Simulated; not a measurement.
# BaHBGa, a composed functional: a self-consistent calculation at fixed positions

Program: an electronic-structure code (development build), plane waves with its own PAW datasets. The cell is a known structure type with other elements put in, then strained and with its atoms displaced. It was generated, and needn't be a real material.

## Input

Lengths are in Å, energies in eV and positions fractional. Keys for the starting density, mixing and convergence are left out.

```yaml
crystal:
  lattice:
    - [4.108332, 0.069046, 0.124395]
    - [-1.994371, 3.504052, -0.017832]
    - [0.152412, 0.062766, 5.007217]
  atoms:
    - { symbol: Ba, position: [0.992232, 0.989911, 0.002325] }
    - { symbol: H, position: [0.665716, 0.360156, 0.879974] }
    - { symbol: B, position: [0.352647, 0.658887, 0.450368] }
    - { symbol: Ga, position: [0.651235, 0.335685, 0.545085] }
kpoints:
  mp_grid: { grid: [3, 3, 2], shift: [0, 0, 0] }
magnetization:
  spin_polarized: false
scf:
  occupations: { method: gaussian, width: 0.1498 }
hamiltonian:
  pseudopotentials: { kind: paw }
  xc:
    exchange: pbe
    correlation: pbe
    exx: { coeff: 0.298, omega: 0.309 }
basis:
  ecutwfc: 420
```

## Result

The hybrid ran on the mesh above. Its free energy and density were then corrected to a 5×5×4 mesh, by adding the change that a PBE run showed between the two meshes.

- Free energy: -9909.8656 eV per cell, -2477.4664 eV per atom (its zero depends on the PAW datasets)
- Valence electrons: 27
- k-points at the start of the run: 10
- Spin: not polarised

Electrons near each atom are the smooth valence density's integral over a sphere (radii in Å: Ba 1.40, H 0.66, B 1.15, Ga 1.40). The spheres may overlap, only waves up to 11 Å⁻¹ are summed, and the values aren't ionic charges.

| Atom | Electrons |
|---|---|
| Ba 1 | 7.43 |
| H 2 | 0.72 |
| B 3 | 2.34 |
| Ga 4 | 12.11 |

Long-wave Fourier components of the smooth valence density, as its integral over the cell times exp(-iG·r), in electrons:

| h k l | d, Å | Re | Im |
|---|---|---|---|
| 0 0 1 | 4.999 | -5.85 | 2.89 |
| 1 0 0 | 3.599 | -2.69 | 7.59 |
| 0 1 0 | 3.536 | -2.04 | -7.34 |
| 1 -1 0 | 3.499 | -0.37 | -8.20 |
| 1 0 1 | 3.015 | 6.14 | -6.99 |
| 1 -1 1 | 2.921 | 10.0 | 5.11 |
| 0 1 1 | 2.920 | 10.8 | 4.72 |
| 0 1 -1 | 2.856 | 4.88 | 7.50 |
| 1 0 -1 | 2.835 | 11.1 | -3.85 |
| 1 -1 -1 | 2.815 | 3.52 | 7.16 |
| 0 0 2 | 2.500 | 9.84 | -3.22 |
| 1 0 2 | 2.118 | 0.42 | 6.61 |
| 1 1 0 | 2.073 | 9.19 | 0.60 |
| 1 -1 2 | 2.073 | -4.56 | -4.04 |

This state isn't known to be the ground state.
